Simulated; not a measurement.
# V2F6, PBE +U: a self-consistent calculation at fixed positions

Program: an electronic-structure code (development build), plane waves with its own PAW datasets. The cell is a slab in vacuum. It was generated, and needn't be a real material.

## Input

Lengths are in Å, energies in eV and positions fractional. Keys for the starting density, mixing and convergence are left out.

```yaml
crystal:
  lattice:
    - [5.085139, 0.0, 0.0]
    - [2.486573, -4.345494, 0.0]
    - [0.0, 0.0, 20.18632132]
  atoms:
    - { symbol: V, position: [0.966966, 0.951831, 0.42107722], spin: 2.0 }
    - { symbol: V, position: [0.31068, 0.292668, 0.52788639], spin: -2.0 }
    - { symbol: F, position: [0.396796, 0.953724, 0.57892278], spin: 0.0 }
    - { symbol: F, position: [0.985392, 0.575155, 0.57587278], spin: 0.0 }
    - { symbol: F, position: [0.59106, 0.353865, 0.57235265], spin: 0.0 }
    - { symbol: F, position: [0.25366, 0.617201, 0.46804142], spin: 0.0 }
    - { symbol: F, position: [0.641418, 0.009122, 0.47067882], spin: 0.0 }
    - { symbol: F, position: [0.03134, 0.228886, 0.47021661], spin: 0.0 }
kpoints:
  mp_grid: { grid: [4, 4, 1], shift: [0.0, 0.0, 0.0] }
magnetization:
  spin_polarized: true
scf:
  occupations: { method: gaussian, width: 0.0164 }
hamiltonian:
  pseudopotentials: { kind: paw }
  xc: pbe
  hubbard:
    projectors: all-electron-ortho-atomic
    sites: [{ species: V, l: d, u_eff: 1.65 }]
efield:
  axis: 3
  dipole_correction: true
basis:
  ecutwfc: 420
```

## Result

- Free energy: -10674.2482 eV per cell, -1334.2810 eV per atom (its zero depends on the PAW datasets)
- Energy extrapolated to zero smearing: -10674.2481 eV per cell
- Valence electrons: 68
- k-points at the start of the run: 10
- Spin: collinear
- Total spin moment of the cell: about 2.0 μB

Electrons near each atom are the smooth valence density's integral over a sphere (radii in Å: V 1.40, F 0.96). The spheres may overlap, only waves up to 11 Å⁻¹ are summed, and the values aren't ionic charges. The spin moments are the program's own, from other spheres that don't overlap.

| Atom | Electrons | Spin moment, μB |
|---|---|---|
| V 1 | 12.75 | 1.84 |
| V 2 | 13.34 | -0.76 |
| F 3 | 6.62 | 0.01 |
| F 4 | 6.63 | 0.02 |
| F 5 | 6.64 | 0.00 |
| F 6 | 6.79 | 0.01 |
| F 7 | 6.78 | 0.01 |
| F 8 | 6.76 | 0.01 |

Long-wave Fourier components of the smooth valence density, as its integral over the cell times exp(-iG·r), in electrons:

| h k l | d, Å | Re | Im |
|---|---|---|---|
| 0 0 1 | 20.186 | -63.0 | 1.96 |
| 0 0 2 | 10.093 | 49.3 | -3.30 |
| 0 0 3 | 6.729 | -30.6 | 3.41 |
| 0 0 4 | 5.047 | 11.5 | -1.89 |
| 1 0 0 | 4.414 | 4.26 | -9.59 |
| 1 1 0 | 4.364 | -2.41 | 13.7 |
| 0 1 0 | 4.346 | 6.09 | -9.24 |
| 1 0 1 | 4.312 | -1.45 | 1.95 |
| 1 0 -1 | 4.312 | -5.49 | 17.1 |
| 1 1 1 | 4.266 | 5.25 | -20.4 |
| 1 1 -1 | 4.266 | 0.48 | -5.50 |
| 0 1 1 | 4.248 | -2.47 | 2.63 |
| 0 1 -1 | 4.248 | -7.85 | 16.1 |
| 1 0 2 | 4.044 | -2.19 | 3.98 |

This state isn't known to be the ground state.
